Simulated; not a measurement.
# Ca2Ni2Ga4, PBE: a self-consistent calculation at fixed positions

Program: an electronic-structure code (development build), plane waves with its own PAW datasets. The cell matches entry 8103269 of the Crystallography Open Database, at 1.028 times its volume per atom.

## Input

Lengths are in Å, energies in eV and positions fractional. Keys for the starting density, mixing and convergence are left out.

```yaml
crystal:
  lattice:
    - [4.094904, 0.0, 0.0]
    - [2.047452, -5.229333, 0.0]
    - [0.0, 0.0, -7.022834]
  atoms:
    - { symbol: Ca, position: [0.4421, 0.1158, 0.25] }
    - { symbol: Ca, position: [0.5579, 0.8842, 0.75] }
    - { symbol: Ni, position: [0.2814, 0.4372, 0.75] }
    - { symbol: Ni, position: [0.7186, 0.5628, 0.25] }
    - { symbol: Ga, position: [0.1608, 0.6784, 0.4432] }
    - { symbol: Ga, position: [0.8392, 0.3216, 0.9432] }
    - { symbol: Ga, position: [0.8392, 0.3216, 0.5568] }
    - { symbol: Ga, position: [0.1608, 0.6784, 0.0568] }
kpoints:
  mp_grid: { grid: [5, 4, 3], shift: [0.5, 0.5, 0.5] }
magnetization:
  spin_polarized: false
scf:
  occupations: { method: fermi_dirac }
  lower_state_search: "off"
hamiltonian:
  pseudopotentials: { kind: paw }
  xc: pbe
basis:
  ecutwfc: 420
```

## Result

- Free energy: -30449.3197 eV per cell, -3806.1650 eV per atom (its zero depends on the PAW datasets)
- Energy extrapolated to zero smearing: -30449.2529 eV per cell
- Valence electrons: 108
- k-points at the start of the run: 20
- Spin: not polarised

Electrons near each atom are the smooth valence density's integral over a sphere (radii in Å: Ca 1.40, Ni 1.38, Ga 1.40). The spheres may overlap, only waves up to 11 Å⁻¹ are summed, and the values aren't ionic charges.

| Atom | Electrons |
|---|---|
| Ca 1 | 8.49 |
| Ca 2 | 8.49 |
| Ni 3 | 17.76 |
| Ni 4 | 17.76 |
| Ga 5 | 12.08 |
| Ga 6 | 12.08 |
| Ga 7 | 12.08 |
| Ga 8 | 12.08 |

Long-wave Fourier components of the smooth valence density, as its integral over the cell times exp(-iG·r), in electrons:

| h k l | d, Å | Re | Im |
|---|---|---|---|
| 0 1 0 | 5.229 | -38.0 | 0.00 |
| 0 1 1 | 4.194 | 15.8 | 0.00 |
| 0 1 -1 | 4.194 | -15.8 | 0.00 |
| 1 0 0 | 3.813 | 3.35 | 0.00 |
| 1 1 0 | 3.813 | 3.35 | 0.00 |
| 0 0 2 | 3.511 | -12.1 | 0.00 |
| 1 0 1 | 3.351 | 12.4 | 0.00 |
| 1 0 -1 | 3.351 | -12.4 | 0.00 |
| 1 1 1 | 3.351 | -12.4 | 0.00 |
| 1 1 -1 | 3.351 | 12.4 | 0.00 |
| 0 1 2 | 2.915 | 4.93 | 0.00 |
| 0 1 -2 | 2.915 | 4.93 | 0.00 |
| 1 2 0 | 2.655 | -23.9 | 0.00 |
| 1 -1 0 | 2.655 | -23.9 | 0.00 |

This state isn't known to be the ground state.
